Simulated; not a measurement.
# O10V4Li2, PBE: a self-consistent calculation at fixed positions

Program: an electronic-structure code (development build), plane waves with its own PAW datasets. The cell is strained, with displaced atoms. It was generated, and needn't be a real material.

## Input

Lengths are in Å, energies in eV and positions fractional. Keys for the starting density, mixing and convergence are left out.

```yaml
crystal:
  lattice:
    - [-11.58138536, 0.09357626, -0.08244781]
    - [0.05443151, -4.99061357, 1.84814671]
    - [-0.02801694, 4.95162465, 1.74092229]
  atoms:
    - { symbol: O, position: [0.87688807, 0.95851995, 0.05164909] }
    - { symbol: O, position: [0.11968238, 0.05718012, 0.97531801] }
    - { symbol: O, position: [0.37213116, 0.07814027, 0.9631232] }
    - { symbol: O, position: [0.62953667, 0.93668587, 0.04124334] }
    - { symbol: V, position: [0.5933623, 0.82902166, 0.22261989] }
    - { symbol: V, position: [0.40201373, 0.21995463, 0.81342575] }
    - { symbol: V, position: [0.0949861, 0.22065761, 0.80131513] }
    - { symbol: V, position: [0.90325779, 0.79516043, 0.18925037] }
    - { symbol: O, position: [0.9368443, 0.22461856, 0.74798728] }
    - { symbol: O, position: [0.07224422, 0.74734161, 0.22944124] }
    - { symbol: O, position: [0.43384607, 0.79115847, 0.25359839] }
    - { symbol: O, position: [0.57663202, 0.21770491, 0.74933374] }
    - { symbol: Li, position: [0.24760882, 0.90568627, 0.11164381] }
    - { symbol: Li, position: [0.74726559, 0.10641751, 0.90083064] }
    - { symbol: O, position: [0.74646518, 0.74243329, 0.32770604] }
    - { symbol: O, position: [0.24856586, 0.32070178, 0.74923368] }
kpoints:
  mp_grid: { grid: [2, 5, 5], shift: [0.5, 0.0, 0.5] }
magnetization:
  spin_polarized: false
scf:
  occupations: { method: fermi_dirac }
  lower_state_search: "off"
hamiltonian:
  pseudopotentials: { kind: paw }
  xc: pbe
basis:
  ecutwfc: 420
```

## Result

- Free energy: -17744.1586 eV per cell, -1109.0099 eV per atom (its zero depends on the PAW datasets)
- Energy extrapolated to zero smearing: -17744.0614 eV per cell
- Valence electrons: 118
- k-points at the start of the run: 25
- Spin: not polarised

Electrons near each atom are the smooth valence density's integral over a sphere (radii in Å: O 0.95, V 1.40, Li 1.40). The spheres may overlap, only waves up to 11 Å⁻¹ are summed, and the values aren't ionic charges.

| Atom | Electrons |
|---|---|
| O 1 | 5.82 |
| O 2 | 5.61 |
| O 3 | 5.92 |
| O 4 | 5.91 |
| V 5 | 14.69 |
| V 6 | 14.38 |
| V 7 | 13.90 |
| V 8 | 14.04 |
| O 9 | 5.78 |
| O 10 | 5.78 |
| O 11 | 5.79 |
| O 12 | 5.76 |
| Li 13 | 2.97 |
| Li 14 | 3.10 |
| O 15 | 5.62 |
| O 16 | 5.67 |

Long-wave Fourier components of the smooth valence density, as its integral over the cell times exp(-iG·r), in electrons:

| h k l | d, Å | Re | Im |
|---|---|---|---|
| 1 0 0 | 11.579 | 0.43 | -0.01 |
| 2 0 0 | 5.790 | 14.0 | -1.14 |
| 0 1 -1 | 4.970 | -46.8 | 1.66 |
| 1 -1 1 | 4.594 | 11.5 | 0.60 |
| 1 1 -1 | 4.540 | -10.5 | 1.73 |
| 3 0 0 | 3.860 | 1.80 | -0.27 |
| 2 -1 1 | 3.801 | -16.8 | -0.42 |
| 2 1 -1 | 3.741 | -14.9 | 1.86 |
| 0 1 0 | 3.398 | 31.6 | -1.59 |
| 0 0 1 | 3.352 | 30.7 | -0.82 |
| 1 -1 0 | 3.278 | 20.3 | 4.09 |
| 1 1 0 | 3.244 | -24.5 | 4.30 |
| 1 0 -1 | 3.227 | -18.3 | -3.91 |
| 1 0 1 | 3.213 | 21.9 | -2.58 |

This state isn't known to be the ground state.
